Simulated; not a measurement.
# Sr4As8Os15, r2SCAN: a self-consistent calculation at fixed positions

Program: an electronic-structure code (development build), plane waves with its own PAW datasets. The cell is a crystal's, with a point defect. It was generated, and needn't be a real material.

## Input

Lengths are in Å, energies in eV and positions fractional. Keys for the starting density, mixing and convergence are left out.

```yaml
crystal:
  lattice:
    - [6.174578, 3.458407, 0.163925]
    - [-4.290118, 7.217728, 0.023808]
    - [2.199568, 1.259992, 7.98308]
  atoms:
    - { symbol: Sr, position: [0.999246, 0.001686, 0.994135] }
    - { symbol: Sr, position: [0.99773, 0.496015, 9.2e-05] }
    - { symbol: Sr, position: [0.505112, 0.747975, 0.99519] }
    - { symbol: Sr, position: [0.499211, 0.251642, 0.997658] }
    - { symbol: As, position: [0.244935, 0.752914, 0.744253] }
    - { symbol: As, position: [0.256119, 0.247896, 0.737908] }
    - { symbol: As, position: [0.753007, 0.003275, 0.739737] }
    - { symbol: As, position: [0.752956, 0.499144, 0.743357] }
    - { symbol: As, position: [0.246019, 0.50152, 0.256028] }
    - { symbol: As, position: [0.24413, 0.999747, 0.256809] }
    - { symbol: As, position: [0.737366, 0.750227, 0.259186] }
    - { symbol: As, position: [0.754638, 0.252729, 0.254951] }
    - { symbol: Os, position: [0.36042, 0.753963, 0.423928] }
    - { symbol: Os, position: [0.352361, 0.25078, 0.427027] }
    - { symbol: Os, position: [0.862077, 0.000619, 0.428053] }
    - { symbol: Os, position: [0.859324, 0.499615, 0.430712] }
    - { symbol: Os, position: [0.147052, 0.502951, 0.561525] }
    - { symbol: Os, position: [0.136905, 0.003453, 0.567519] }
    - { symbol: Os, position: [0.641416, 0.252118, 0.574563] }
    - { symbol: Os, position: [0.060906, 0.247713, 0.316165] }
    - { symbol: Os, position: [0.063066, 0.748791, 0.314026] }
    - { symbol: Os, position: [0.557669, 0.005414, 0.316751] }
    - { symbol: Os, position: [0.561307, 0.500224, 0.317421] }
    - { symbol: Os, position: [0.433024, 0.500048, 0.686241] }
    - { symbol: Os, position: [0.43767, 0.001537, 0.686508] }
    - { symbol: Os, position: [0.942093, 0.249118, 0.683961] }
    - { symbol: Os, position: [0.931209, 0.746351, 0.682512] }
kpoints:
  mp_grid: { grid: [3, 2, 3], shift: [0.0, 0.5, 0.5] }
magnetization:
  spin_polarized: false
scf:
  occupations: { method: fermi_dirac }
  lower_state_search: "off"
hamiltonian:
  pseudopotentials: { kind: paw }
  xc: r2scan
basis:
  ecutwfc: 500
```

## Result

- Free energy: -224092.3790 eV per cell, -8299.7177 eV per atom (its zero depends on the PAW datasets)
- Energy extrapolated to zero smearing: -224091.9572 eV per cell
- Valence electrons: 400
- k-points at the start of the run: 9
- Spin: not polarised

Electrons near each atom are the smooth valence density's integral over a sphere (radii in Å: Sr 1.40, As 1.40, Os 1.40). The spheres may overlap, only waves up to 11 Å⁻¹ are summed, and the values aren't ionic charges.

| Atom | Electrons |
|---|---|
| Sr 1 | 8.13 |
| Sr 2 | 8.13 |
| Sr 3 | 8.12 |
| Sr 4 | 8.13 |
| As 5 | 14.63 |
| As 6 | 14.85 |
| As 7 | 14.78 |
| As 8 | 14.76 |
| As 9 | 14.83 |
| As 10 | 14.84 |
| As 11 | 14.58 |
| As 12 | 14.75 |
| Os 13 | 15.25 |
| Os 14 | 15.40 |
| Os 15 | 15.25 |
| Os 16 | 15.25 |
| Os 17 | 15.38 |
| Os 18 | 15.39 |
| Os 19 | 15.33 |
| Os 20 | 15.38 |
| Os 21 | 15.28 |
| Os 22 | 15.27 |
| Os 23 | 15.29 |
| Os 24 | 15.13 |
| Os 25 | 15.17 |
| Os 26 | 15.34 |
| Os 27 | 15.15 |

Long-wave Fourier components of the smooth valence density, as its integral over the cell times exp(-iG·r), in electrons:

| h k l | d, Å | Re | Im |
|---|---|---|---|
| 0 1 0 | 8.394 | -0.04 | -16.0 |
| 0 0 1 | 7.922 | -110 | -6.76 |
| 1 0 0 | 6.693 | 9.89 | -11.8 |
| 1 0 1 | 6.201 | -6.25 | 13.8 |
| 0 1 1 | 5.780 | 6.30 | 13.2 |
| 0 1 -1 | 5.743 | -6.71 | 11.9 |
| 1 -1 0 | 5.302 | -8.79 | -7.72 |
| 1 1 0 | 5.167 | 10.1 | 6.27 |
| 1 -1 1 | 5.034 | 12.8 | 3.41 |
| 1 1 1 | 4.942 | -13.5 | -3.49 |
| 1 0 -1 | 4.450 | -10.3 | 6.67 |
| 0 2 0 | 4.197 | 11.8 | -2.10 |
| 1 0 2 | 4.030 | 1.25 | -11.5 |
| 1 -1 -1 | 3.966 | 1.51 | 8.80 |

This state isn't known to be the ground state.
